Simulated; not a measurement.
# Sr2O3Ni, r2SCAN +U: a self-consistent calculation at fixed positions

Program: an electronic-structure code (development build), plane waves with its own PAW datasets. The cell is a known structure type with other elements put in, then strained and with its atoms displaced. It was generated, and needn't be a real material.

## Input

Lengths are in Å, energies in eV and positions fractional. Keys for the starting density, mixing and convergence are left out.

```yaml
crystal:
  lattice:
    - [2.42128, 2.575626, -0.004985]
    - [2.50477, -2.657115, -0.058399]
    - [1.700572, -0.14243, -11.173217]
  atoms:
    - { symbol: Sr, position: [0.417057, 0.410143, 0.715124] }
    - { symbol: Sr, position: [0.569631, 0.56082, 0.278298] }
    - { symbol: O, position: [0.04027, 0.999529, 0.65733] }
    - { symbol: O, position: [0.016092, 0.007299, 0.342835] }
    - { symbol: Ni, position: [0.007505, 0.993104, 0.498477] }
    - { symbol: O, position: [0.483743, 0.48666, 0.496693] }
kpoints:
  mp_grid: { grid: [5, 5, 2], shift: [0.5, 0.0, 0.0] }
magnetization:
  spin_polarized: true
scf:
  occupations: { method: fermi_dirac }
hamiltonian:
  pseudopotentials: { kind: paw }
  xc: r2scan
  hubbard:
    projectors: all-electron-ortho-atomic
    sites: [{ species: Ni, l: d, u_eff: 5.55 }]
basis:
  ecutwfc: 500
```

## Result

- Free energy: -14662.6723 eV per cell, -2443.7787 eV per atom (its zero depends on the PAW datasets)
- Energy extrapolated to zero smearing: -14662.6480 eV per cell
- Valence electrons: 56
- k-points at the start of the run: 26
- Spin: collinear
- Total spin moment of the cell: about 1.6 μB

Electrons near each atom are the smooth valence density's integral over a sphere (radii in Å: Sr 1.40, O 0.95, Ni 1.38). The spheres may overlap, only waves up to 11 Å⁻¹ are summed, and the values aren't ionic charges. The spin moments are the program's own, from other spheres that don't overlap.

| Atom | Electrons | Spin moment, μB |
|---|---|---|
| Sr 1 | 8.19 | 0.00 |
| Sr 2 | 8.07 | 0.00 |
| O 3 | 5.75 | -0.04 |
| O 4 | 5.74 | -0.05 |
| Ni 5 | 17.83 | 1.55 |
| O 6 | 5.55 | -0.07 |

Eigenvalues of the Hubbard occupation matrices (spin up; spin down):

- Ni 5 3d: 0.93 1.00 1.00 1.00 1.00; 0.04 0.18 0.99 1.00 1.00

Long-wave Fourier components of the smooth valence density, as its integral over the cell times exp(-iG·r), in electrons:

| h k l | d, Å | Re | Im |
|---|---|---|---|
| 0 0 1 | 11.149 | -33.8 | -0.35 |
| 0 0 2 | 5.574 | 3.44 | -0.01 |
| 0 0 3 | 3.716 | -2.72 | -0.37 |
| 0 1 0 | 3.612 | 9.60 | -0.93 |
| 0 1 1 | 3.581 | -8.22 | 0.65 |
| 1 0 0 | 3.509 | 9.45 | -3.36 |
| 1 0 1 | 3.452 | -7.25 | 2.40 |
| 0 1 -1 | 3.308 | -17.0 | -0.24 |
| 1 0 -1 | 3.252 | -17.6 | 2.17 |
| 0 1 2 | 3.237 | 11.9 | 1.21 |
| 1 0 2 | 3.120 | 10.9 | 0.26 |
| 0 1 -2 | 2.861 | 13.7 | 0.64 |
| 1 0 -2 | 2.840 | 14.5 | -0.62 |
| 0 0 4 | 2.787 | 17.4 | 1.36 |

This state isn't known to be the ground state.
